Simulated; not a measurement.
# B5Os3Li2, r2SCAN: a self-consistent calculation at fixed positions

Program: an electronic-structure code (development build), plane waves with its own PAW datasets. The cell is a known structure type with other elements put in, then strained and with its atoms displaced. It was generated, and needn't be a real material.

## Input

Lengths are in Å, energies in eV and positions fractional. Keys for the starting density, mixing and convergence are left out.

```yaml
crystal:
  lattice:
    - [-0.007435, 3.830934, 0.006749]
    - [0.534713, -1.907892, 4.890002]
    - [6.216148, -1.927625, -0.005412]
  atoms:
    - { symbol: B, position: [0.392546, 0.988509, 0.297061] }
    - { symbol: B, position: [0.111707, 0.02042, 0.705161] }
    - { symbol: B, position: [0.496851, 0.997166, 0.892715] }
    - { symbol: B, position: [0.587976, 0.996339, 0.106399] }
    - { symbol: B, position: [0.679846, 0.496242, 0.499668] }
    - { symbol: Os, position: [0.86903, 0.868959, 0.410798] }
    - { symbol: Os, position: [0.601368, 0.137965, 0.600518] }
    - { symbol: Os, position: [0.996809, 0.999556, 0.007903] }
    - { symbol: Li, position: [0.053695, 0.444841, 0.246724] }
    - { symbol: Li, position: [0.374846, 0.560304, 0.758792] }
kpoints:
  mp_grid: { grid: [5, 4, 3], shift: [0.5, 0.0, 0.0] }
magnetization:
  spin_polarized: false
scf:
  occupations: { method: fermi_dirac, width: 0.0449 }
  lower_state_search: "off"
hamiltonian:
  pseudopotentials: { kind: paw }
  xc: r2scan
basis:
  ecutwfc: 500
```

## Result

- Free energy: -35382.5284 eV per cell, -3538.2528 eV per atom (its zero depends on the PAW datasets)
- Energy extrapolated to zero smearing: -35382.5160 eV per cell
- Valence electrons: 69
- k-points at the start of the run: 31
- Spin: not polarised

Electrons near each atom are the smooth valence density's integral over a sphere (radii in Å: B 1.15, Os 1.40, Li 1.40). The spheres may overlap, only waves up to 11 Å⁻¹ are summed, and the values aren't ionic charges.

| Atom | Electrons |
|---|---|
| B 1 | 3.72 |
| B 2 | 3.70 |
| B 3 | 4.52 |
| B 4 | 4.47 |
| B 5 | 3.65 |
| Os 6 | 15.76 |
| Os 7 | 15.86 |
| Os 8 | 15.93 |
| Li 9 | 2.65 |
| Li 10 | 2.65 |

Long-wave Fourier components of the smooth valence density, as its integral over the cell times exp(-iG·r), in electrons:

| h k l | d, Å | Re | Im |
|---|---|---|---|
| 0 0 1 | 6.176 | -8.89 | 0.14 |
| 0 1 0 | 4.894 | 32.0 | -0.35 |
| 0 1 1 | 4.054 | 11.5 | -0.17 |
| 0 1 -1 | 3.649 | -5.48 | 0.41 |
| 1 0 0 | 3.464 | 5.61 | 12.3 |
| 1 -1 -1 | 3.463 | 5.20 | 12.3 |
| 1 0 -1 | 3.399 | 7.56 | -1.36 |
| 1 -1 0 | 3.385 | 7.41 | -1.54 |
| 0 0 2 | 3.088 | 12.3 | -1.28 |
| 1 -1 -2 | 2.754 | 11.3 | -15.9 |
| 0 1 2 | 2.748 | 1.27 | -0.21 |
| 1 0 1 | 2.746 | 9.01 | -17.5 |
| 1 0 -2 | 2.652 | 6.92 | -0.44 |
| 1 -1 1 | 2.639 | 6.24 | -1.77 |

This state isn't known to be the ground state.
